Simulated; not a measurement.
# YS2Pb3, a composed functional: a self-consistent calculation at fixed positions

Program: an electronic-structure code (development build), plane waves with its own PAW datasets. The cell is a known structure type with other elements put in, at an estimated volume, with no exact symmetry. It was generated, and needn't be a real material.

## Input

Lengths are in Å, energies in eV and positions fractional. Keys for the starting density, mixing and convergence are left out.

```yaml
crystal:
  lattice:
    - [7.30687167, 0.29718117, 0.0943815]
    - [-3.39606815, 5.89058239, -0.18662262]
    - [0.05214171, -0.08894589, 3.95914912]
  atoms:
    - { symbol: "Y", position: [0.007535, 0.978791, 0.968111] }
    - { symbol: S, position: [0.330939, 0.667843, 0.027831] }
    - { symbol: S, position: [0.661086, 0.320543, 0.932947] }
    - { symbol: Pb, position: [0.477485, 0.979225, 0.46276] }
    - { symbol: Pb, position: [0.474617, 0.505028, 0.565903] }
    - { symbol: Pb, position: [0.990294, 0.504943, 0.445106] }
kpoints:
  mp_grid: { grid: [3, 3, 5], shift: [0.0, 0.5, 0.0] }
magnetization:
  spin_polarized: false
scf:
  occupations: { method: cold, width: 0.0128 }
  lower_state_search: "off"
hamiltonian:
  pseudopotentials: { kind: paw }
  xc: { exchange: { b88: 0.59, pbe: 0.41 }, correlation: lda }
basis:
  ecutwfc: 420
```

## Result

- Free energy: -41829.2259 eV per cell, -6971.5377 eV per atom (its zero depends on the PAW datasets)
- Energy extrapolated to zero smearing: -41829.2258 eV per cell
- Valence electrons: 65
- k-points at the start of the run: 23
- Spin: not polarised

Electrons near each atom are the smooth valence density's integral over a sphere (radii in Å: Y 1.40, S 1.32, Pb 1.40). The spheres may overlap, only waves up to 11 Å⁻¹ are summed, and the values aren't ionic charges.

| Atom | Electrons |
|---|---|
| Y 1 | 8.67 |
| S 2 | 5.52 |
| S 3 | 5.35 |
| Pb 4 | 12.08 |
| Pb 5 | 12.06 |
| Pb 6 | 11.99 |

Long-wave Fourier components of the smooth valence density, as its integral over the cell times exp(-iG·r), in electrons:

| h k l | d, Å | Re | Im |
|---|---|---|---|
| 1 0 0 | 6.479 | -7.93 | -3.37 |
| 0 1 0 | 6.019 | -7.74 | 3.20 |
| 1 -1 0 | 6.013 | -8.54 | -0.53 |
| 0 0 1 | 3.955 | -13.3 | 0.61 |
| 1 1 0 | 3.647 | 4.56 | -0.56 |
| 2 -1 0 | 3.643 | 4.72 | -4.44 |
| 1 -2 0 | 3.396 | 3.74 | -2.02 |
| 0 1 -1 | 3.379 | 8.39 | 0.89 |
| 1 -1 1 | 3.379 | 11.6 | 7.30 |
| 1 0 1 | 3.376 | 9.09 | -2.16 |
| 1 0 -1 | 3.375 | 11.3 | 4.84 |
| 2 0 0 | 3.239 | 26.2 | 5.00 |
| 0 1 1 | 3.236 | 11.4 | -2.18 |
| 1 -1 -1 | 3.234 | 9.45 | -9.78 |

This state isn't known to be the ground state.
